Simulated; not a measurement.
# Sn2Ru2Sm, PBE: a self-consistent calculation at fixed positions

Program: an electronic-structure code (development build), plane waves with its own PAW datasets. The cell is a known structure type with other elements put in, then strained and with its atoms displaced. It was generated, and needn't be a real material.

## Input

Lengths are in Å, energies in eV and positions fractional. Keys for the starting density, mixing and convergence are left out.

```yaml
crystal:
  lattice:
    - [-0.051075, 4.472749, 0.006234]
    - [4.470951, -0.051075, -0.022758]
    - [2.236664, 2.203515, -5.377005]
  atoms:
    - { symbol: Sn, position: [0.351018, 0.387211, 0.268039] }
    - { symbol: Sn, position: [0.610004, 0.634064, 0.740327] }
    - { symbol: Ru, position: [0.737335, 0.235934, 0.503073] }
    - { symbol: Ru, position: [0.266181, 0.740635, 0.493736] }
    - { symbol: Sm, position: [0.973657, 0.010521, 0.008917] }
kpoints:
  mp_grid: { grid: [4, 5, 4], shift: [0.5, 0.5, 0.5] }
magnetization:
  spin_polarized: false
scf:
  occupations: { method: fermi_dirac }
  lower_state_search: "off"
hamiltonian:
  pseudopotentials: { kind: paw }
  xc: pbe
basis:
  ecutwfc: 420
```

## Result

- Free energy: -32046.7160 eV per cell, -6409.3432 eV per atom (its zero depends on the PAW datasets)
- Energy extrapolated to zero smearing: -32046.2789 eV per cell
- Valence electrons: 76
- k-points at the start of the run: 40
- Spin: not polarised

Electrons near each atom are the smooth valence density's integral over a sphere (radii in Å: Sn 1.40, Ru 1.40, Sm 1.40). The spheres may overlap, only waves up to 11 Å⁻¹ are summed, and the values aren't ionic charges.

| Atom | Electrons |
|---|---|
| Sn 1 | 12.70 |
| Sn 2 | 12.65 |
| Ru 3 | 15.23 |
| Ru 4 | 15.26 |
| Sm 5 | 13.59 |

Long-wave Fourier components of the smooth valence density, as its integral over the cell times exp(-iG·r), in electrons:

| h k l | d, Å | Re | Im |
|---|---|---|---|
| 0 0 1 | 5.369 | -16.5 | -0.94 |
| 0 1 1 | 4.141 | -1.53 | -0.13 |
| 1 0 0 | 4.132 | -5.20 | 0.15 |
| 1 0 1 | 4.124 | -0.97 | -0.08 |
| 0 1 0 | 4.112 | -3.11 | 0.26 |
| 1 -1 0 | 3.198 | 5.45 | 7.13 |
| 1 1 1 | 3.126 | 5.83 | -0.58 |
| 0 1 2 | 2.808 | 19.7 | -3.02 |
| 1 0 -1 | 2.798 | 21.9 | 3.50 |
| 1 0 2 | 2.791 | 19.6 | 1.28 |
| 0 1 -1 | 2.780 | 18.7 | -0.61 |
| 1 -1 -1 | 2.759 | 23.4 | 0.13 |
| 1 -1 1 | 2.737 | 24.6 | -0.10 |
| 1 1 2 | 2.708 | 22.8 | 1.34 |

This state isn't known to be the ground state.
